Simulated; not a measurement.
# Cr2N2, r2SCAN: a self-consistent calculation at fixed positions

Program: an electronic-structure code (development build), plane waves with its own PAW datasets. The cell is a known structure type with other elements put in, at an estimated volume. It was generated, and needn't be a real material.

## Input

Lengths are in Å, energies in eV and positions fractional. Keys for the starting density, mixing and convergence are left out.

```yaml
crystal:
  lattice:
    - [4.23753874, 2.11876937, 2.11876937]
    - [2.11876937, 4.23753874, 2.11876937]
    - [2.11876937, 2.11876937, 4.23753874]
  atoms:
    - { symbol: Cr, position: [0.0, 0.0, 0.0], spin: 3.0 }
    - { symbol: Cr, position: [0.5, 0.5, 0.5], spin: 3.0 }
    - { symbol: "N", position: [0.25, 0.25, 0.25] }
    - { symbol: "N", position: [0.75, 0.75, 0.75] }
kpoints:
  mp_grid: { grid: [7, 7, 7], shift: [0.5, 0.5, 0.5] }
magnetization:
  spin_polarized: true
scf:
  occupations: { method: gaussian, width: 0.0372 }
hamiltonian:
  pseudopotentials: { kind: paw }
  xc: r2scan
basis:
  ecutwfc: 500
```

## Result

- Free energy: -7538.3188 eV per cell, -1884.5797 eV per atom (its zero depends on the PAW datasets)
- Energy extrapolated to zero smearing: -7538.3188 eV per cell
- Valence electrons: 38
- k-points at the start of the run: 172 (the crystal's symmetry wasn't imposed)
- Spin: collinear
- Total spin moment of the cell: about 0.0 μB

Electrons near each atom are the smooth valence density's integral over a sphere (radii in Å: Cr 1.40, N 1.02). The spheres may overlap, only waves up to 11 Å⁻¹ are summed, and the values aren't ionic charges. The spin moments are the program's own, from other spheres that don't overlap.

| Atom | Electrons | Spin moment, μB |
|---|---|---|
| Cr 1 | 13.71 | 2.46 |
| Cr 2 | 13.71 | -2.46 |
| N 3 | 5.00 | 0.00 |
| N 4 | 5.00 | 0.00 |

Long-wave Fourier components of the smooth valence density, as its integral over the cell times exp(-iG·r), in electrons:

| h k l | d, Å | Re | Im |
|---|---|---|---|
| 0 1 1 | 2.446 | 10.4 | 0.00 |
| 1 0 1 | 2.446 | 10.4 | 0.00 |
| 1 1 0 | 2.446 | 10.4 | 0.00 |
| 2 2 2 | 2.446 | 10.5 | 0.00 |
| 1 1 2 | 2.119 | 18.7 | 0.00 |
| 1 2 1 | 2.119 | 18.7 | 0.00 |
| 2 1 1 | 2.119 | 18.7 | 0.00 |
| 3 3 2 | 1.498 | 11.0 | 0.00 |
| 0 1 -1 | 1.498 | 11.0 | 0.00 |
| 1 0 -1 | 1.498 | 11.0 | 0.00 |
| 1 -1 0 | 1.498 | 11.0 | 0.00 |
| 2 3 3 | 1.498 | 11.0 | 0.00 |
| 3 2 3 | 1.498 | 11.0 | 0.00 |
| 3 4 3 | 1.278 | 5.48 | 0.00 |

This state isn't known to be the ground state.
